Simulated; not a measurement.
# Rb3Br6Bi, PBE: a self-consistent calculation at fixed positions

Program: an electronic-structure code (development build), plane waves with its own PAW datasets. The cell is a known structure type with other elements put in, then strained and with its atoms displaced. It was generated, and needn't be a real material.

## Input

Lengths are in Å, energies in eV and positions fractional. Keys for the starting density, mixing and convergence are left out.

```yaml
crystal:
  lattice:
    - [-0.004136, 7.712758, -0.039866]
    - [7.68431, -0.004136, 0.004351]
    - [3.836945, 3.883096, -5.55359]
  atoms:
    - { symbol: Rb, position: [0.513061, 0.493921, 0.003748] }
    - { symbol: Br, position: [0.217539, 0.206598, 0.611604] }
    - { symbol: Br, position: [0.787547, 0.785723, 0.433758] }
    - { symbol: Rb, position: [0.741191, 0.23735, 0.504336] }
    - { symbol: Rb, position: [0.245445, 0.743308, 0.516841] }
    - { symbol: Br, position: [0.010399, 0.281015, 0.002294] }
    - { symbol: Br, position: [0.27933, 0.999172, 0.002307] }
    - { symbol: Br, position: [0.003657, 0.709858, 0.978614] }
    - { symbol: Br, position: [0.718213, 0.98673, 0.012741] }
    - { symbol: Bi, position: [0.999816, 0.00081, 0.99869] }
kpoints:
  mp_grid: { grid: [3, 3, 3], shift: [0.5, 0.5, 0.0] }
magnetization:
  spin_polarized: false
scf:
  occupations: { method: fermi_dirac }
  lower_state_search: "off"
hamiltonian:
  pseudopotentials: { kind: paw }
  xc: pbe
basis:
  ecutwfc: 420
```

## Result

- Free energy: -38890.4825 eV per cell, -3889.0482 eV per atom (its zero depends on the PAW datasets)
- Energy extrapolated to zero smearing: -38890.4550 eV per cell
- Valence electrons: 84
- k-points at the start of the run: 14
- Spin: not polarised

Electrons near each atom are the smooth valence density's integral over a sphere (radii in Å: Rb 1.40, Br 1.40, Bi 1.40). The spheres may overlap, only waves up to 11 Å⁻¹ are summed, and the values aren't ionic charges.

| Atom | Electrons |
|---|---|
| Rb 1 | 7.45 |
| Br 2 | 6.64 |
| Br 3 | 6.34 |
| Rb 4 | 7.47 |
| Rb 5 | 7.49 |
| Br 6 | 6.64 |
| Br 7 | 6.64 |
| Br 8 | 6.46 |
| Br 9 | 6.71 |
| Bi 10 | 14.62 |

Long-wave Fourier components of the smooth valence density, as its integral over the cell times exp(-iG·r), in electrons:

| h k l | d, Å | Re | Im |
|---|---|---|---|
| 1 0 1 | 6.359 | 19.7 | 0.44 |
| 0 1 0 | 6.316 | 17.5 | 0.31 |
| 0 1 1 | 6.309 | 16.3 | -0.85 |
| 1 0 0 | 6.298 | 17.1 | 0.06 |
| 0 0 1 | 5.536 | 17.8 | 2.31 |
| 1 -1 0 | 5.446 | 11.9 | -0.75 |
| 1 1 1 | 5.441 | 10.2 | -2.50 |
| 1 -1 1 | 3.898 | 17.0 | -0.25 |
| 1 1 2 | 3.893 | 14.9 | 0.85 |
| 1 1 0 | 3.868 | 14.5 | 0.72 |
| 1 -1 -1 | 3.867 | 14.9 | -0.51 |
| 2 0 1 | 3.856 | 34.6 | -2.10 |
| 0 2 1 | 3.842 | 35.3 | -0.45 |
| 1 0 2 | 3.342 | 3.95 | 3.05 |

This state isn't known to be the ground state.
